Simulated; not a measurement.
# Bi2, r2SCAN: a self-consistent calculation at fixed positions

Program: an electronic-structure code (development build), plane waves with its own PAW datasets. The cell matches entry 2310889 of the Crystallography Open Database, at 1.035 times its volume per atom.

## Input

Lengths are in Å, energies in eV and positions fractional. Keys for the starting density, mixing and convergence are left out.

```yaml
crystal:
  lattice:
    - [2.299279, 3.982466, 0.0]
    - [-2.299279, 3.982466, 0.0]
    - [0.0, -2.654974, 3.999713]
  atoms:
    - { symbol: Bi, position: [0.23389, 0.23389, 0.70167] }
    - { symbol: Bi, position: [0.76611, 0.76611, 0.29833] }
kpoints:
  mp_grid: { grid: [5, 5, 5], shift: [0.0, 0.0, 0.5] }
magnetization:
  spin_polarized: false
scf:
  occupations: { method: fermi_dirac }
  lower_state_search: "off"
hamiltonian:
  pseudopotentials: { kind: paw }
  xc: r2scan
basis:
  ecutwfc: 500
```

## Result

- Free energy: -24822.1508 eV per cell, -12411.0754 eV per atom (its zero depends on the PAW datasets)
- Energy extrapolated to zero smearing: -24822.1489 eV per cell
- Valence electrons: 30
- k-points at the start of the run: 19
- Spin: not polarised

Electrons near each atom are the smooth valence density's integral over a sphere (radii in Å: Bi 1.40). The spheres may overlap, only waves up to 11 Å⁻¹ are summed, and the values aren't ionic charges.

| Atom | Electrons |
|---|---|
| Bi 1 | 12.79 |
| Bi 2 | 12.79 |

Long-wave Fourier components of the smooth valence density, as its integral over the cell times exp(-iG·r), in electrons:

| h k l | d, Å | Re | Im |
|---|---|---|---|
| 0 0 1 | 4.000 | -6.09 | 0.00 |
| 0 1 0 | 3.780 | 1.98 | 0.00 |
| 1 0 0 | 3.780 | 1.98 | 0.00 |
| 1 1 -1 | 3.780 | 1.98 | 0.00 |
| 0 1 -1 | 3.318 | -17.1 | 0.00 |
| 1 0 -1 | 3.318 | -17.1 | 0.00 |
| 1 1 0 | 3.318 | -17.1 | 0.00 |
| 0 1 1 | 2.396 | 10.9 | 0.00 |
| 1 0 1 | 2.396 | 10.9 | 0.00 |
| 1 1 -2 | 2.396 | 10.9 | 0.00 |
| 1 2 -1 | 2.299 | 11.1 | 0.00 |
| 1 -1 0 | 2.299 | 11.1 | 0.00 |
| 2 1 -1 | 2.299 | 11.1 | 0.00 |
| 1 1 1 | 2.055 | 4.42 | 0.00 |

This state isn't known to be the ground state.
